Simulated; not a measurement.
# NiF6Pd, r2SCAN +U with spin-orbit coupling: a self-consistent calculation at fixed positions

Program: an electronic-structure code (development build), plane waves with its own PAW datasets. The cell is a known structure type with other elements put in, at an estimated volume. It was generated, and needn't be a real material.

## Input

Lengths are in Å, energies in eV and positions fractional. Keys for the starting density, mixing and convergence are left out.

```yaml
crystal:
  lattice:
    - [4.93172, 0.0, 0.0]
    - [-2.46586, 4.270999, 0.0]
    - [-2.46586, 1.423666, 4.561591]
  atoms:
    - { symbol: Ni, position: [0.5, 0.5, 0.5], spin: 2, spin_axis: [-0.45857, 0.26475, 0.8483] }
    - { symbol: F, position: [0.242, 0.118, 0.751] }
    - { symbol: F, position: [0.882, 0.373, 0.751] }
    - { symbol: F, position: [0.627, 0.758, 0.751] }
    - { symbol: F, position: [0.758, 0.882, 0.249] }
    - { symbol: F, position: [0.118, 0.627, 0.249] }
    - { symbol: F, position: [0.373, 0.242, 0.249] }
    - { symbol: Pd, position: [0.0, 0.0, 0.0], spin: 1, spin_axis: [-0.45857, 0.26475, 0.8483] }
kpoints:
  mp_grid: { grid: [5, 5, 4], shift: [0.0, 0.0, 0.0] }
magnetization:
  noncollinear: true
  spin_orbit: true
scf:
  occupations: { method: cold, width: 0.0129 }
hamiltonian:
  pseudopotentials: { kind: paw_fr }
  xc: r2scan
  hubbard:
    projectors: all-electron-ortho-atomic
    sites: [{ species: Ni, l: d, u_eff: 6.49 }]
basis:
  ecutwfc: 500
```

## Result

- Free energy: -17676.4907 eV per cell, -2209.5613 eV per atom (its zero depends on the PAW datasets)
- Energy extrapolated to zero smearing: -17676.4907 eV per cell
- Valence electrons: 78
- k-points at the start of the run: 51
- Spin: spinor wavefunctions
- Total spin moment of the cell: about (-0.9, 0.5, 1.7) μB

Electrons near each atom are the smooth valence density's integral over a sphere (radii in Å: Ni 1.38, F 0.96, Pd 1.40). The spheres may overlap, only waves up to 11 Å⁻¹ are summed, and the values aren't ionic charges. The spin moments are the program's own, under a smooth weight round each atom that overlaps its neighbours', so an atom can show some of a neighbour's spin and they needn't add up to the total.

| Atom | Electrons | Spin moment (x, y, z), μB |
|---|---|---|
| Ni 1 | 17.75 | -0.82, 0.47, 1.51 |
| F 2 | 6.76 | -0.04, 0.03, 0.08 |
| F 3 | 6.76 | -0.04, 0.02, 0.08 |
| F 4 | 6.76 | -0.04, 0.02, 0.08 |
| F 5 | 6.76 | -0.04, 0.03, 0.08 |
| F 6 | 6.76 | -0.04, 0.02, 0.08 |
| F 7 | 6.76 | -0.04, 0.02, 0.08 |
| Pd 8 | 18.17 | -0.02, 0.02, 0.04 |

Eigenvalues of the Hubbard occupation matrices (spin and orbital together):

- Ni 1 3d: 0.07 0.07 0.99 0.99 0.99 0.99 1.00 1.00 1.00 1.00

Long-wave Fourier components of the smooth valence density, as its integral over the cell times exp(-iG·r), in electrons:

| h k l | d, Å | Re | Im |
|---|---|---|---|
| 0 0 1 | 4.562 | -0.89 | 0.00 |
| 0 1 0 | 4.077 | -0.26 | 0.00 |
| 1 0 0 | 4.077 | -0.26 | 0.00 |
| 1 -1 -1 | 4.077 | -0.26 | 0.00 |
| 0 1 1 | 3.623 | 31.7 | 0.00 |
| 1 0 -1 | 3.623 | 31.7 | 0.00 |
| 1 -1 0 | 3.623 | 31.7 | 0.00 |
| 0 1 -1 | 2.670 | 18.8 | 0.00 |
| 1 0 1 | 2.670 | 18.8 | 0.00 |
| 1 -1 -2 | 2.670 | 18.8 | 0.00 |
| 1 1 0 | 2.466 | 7.96 | 0.00 |
| 1 -2 -1 | 2.466 | 7.96 | 0.00 |
| 2 -1 -1 | 2.466 | 7.96 | 0.00 |
| 0 1 2 | 2.304 | -3.53 | 0.00 |

This state isn't known to be the ground state.
